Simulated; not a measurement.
# S7B4Ba2, a composed functional: a self-consistent calculation at fixed positions

Program: an electronic-structure code (development build), plane waves with its own PAW datasets. The cell is a crystal's, with a point defect. It was generated, and needn't be a real material.

## Input

Lengths are in Å, energies in eV and positions fractional. Keys for the starting density, mixing and convergence are left out.

```yaml
crystal:
  lattice:
    - [6.683347, 0.017945, 0.012377]
    - [3.320481, -7.9082, 0.003162]
    - [2.158813, 0.003653, -5.655466]
  atoms:
    - { symbol: S, position: [0.279676, 0.036754, 0.795685] }
    - { symbol: S, position: [0.286741, 0.976155, 0.255614] }
    - { symbol: B, position: [0.930968, 0.717536, 0.594279] }
    - { symbol: B, position: [0.59096, 0.263953, 0.137659] }
    - { symbol: B, position: [0.435601, 0.037708, 0.947213] }
    - { symbol: B, position: [0.508209, 0.9597, 0.423317] }
    - { symbol: S, position: [0.389307, 0.263514, 0.974723] }
    - { symbol: S, position: [0.706859, 0.713502, 0.444568] }
    - { symbol: Ba, position: [0.8842, 0.300099, 0.556089] }
    - { symbol: Ba, position: [0.17537, 0.703423, 0.064989] }
    - { symbol: S, position: [0.68612, 0.049465, 0.350785] }
    - { symbol: S, position: [0.752875, 0.903953, 0.862837] }
    - { symbol: S, position: [0.153842, 0.55954, 0.589174] }
kpoints:
  mp_grid: { grid: [3, 3, 3], shift: [0.5, 0.0, 0.5] }
magnetization:
  spin_polarized: false
scf:
  occupations: { method: fermi_dirac }
  lower_state_search: "off"
hamiltonian:
  pseudopotentials: { kind: paw }
  xc: { exchange: { rpw86: 0.11, rpbe: 0.89 }, correlation: lda }
basis:
  ecutwfc: 420
```

## Result

- Free energy: -19172.1360 eV per cell, -1474.7797 eV per atom (its zero depends on the PAW datasets)
- Energy extrapolated to zero smearing: -19172.1342 eV per cell
- Valence electrons: 74
- k-points at the start of the run: 14
- Spin: not polarised

Electrons near each atom are the smooth valence density's integral over a sphere (radii in Å: S 1.32, B 1.15, Ba 1.40). The spheres may overlap, only waves up to 11 Å⁻¹ are summed, and the values aren't ionic charges.

| Atom | Electrons |
|---|---|
| S 1 | 5.85 |
| S 2 | 5.62 |
| B 3 | 3.29 |
| B 4 | 2.53 |
| B 5 | 3.88 |
| B 6 | 3.42 |
| S 7 | 5.66 |
| S 8 | 5.50 |
| Ba 9 | 7.30 |
| Ba 10 | 7.35 |
| S 11 | 5.90 |
| S 12 | 5.53 |
| S 13 | 5.79 |

Long-wave Fourier components of the smooth valence density, as its integral over the cell times exp(-iG·r), in electrons:

| h k l | d, Å | Re | Im |
|---|---|---|---|
| 0 1 0 | 7.917 | 12.9 | 2.86 |
| 1 0 0 | 5.823 | -2.03 | -2.65 |
| 1 1 0 | 5.802 | -10.2 | 7.32 |
| 0 0 1 | 5.660 | -2.63 | 0.04 |
| 1 0 1 | 4.959 | -7.26 | -7.90 |
| 1 1 1 | 4.948 | 4.37 | 4.70 |
| 0 1 1 | 4.606 | 7.18 | -3.81 |
| 0 1 -1 | 4.602 | 3.56 | 1.91 |
| 1 -1 0 | 4.043 | -11.5 | -4.41 |
| 1 2 0 | 4.022 | -12.6 | -8.03 |
| 0 2 0 | 3.958 | -1.49 | -2.96 |
| 1 -1 1 | 3.717 | 1.98 | -4.98 |
| 1 2 1 | 3.703 | 2.14 | 1.55 |
| 1 0 -1 | 3.519 | -6.84 | -14.9 |

This state isn't known to be the ground state.
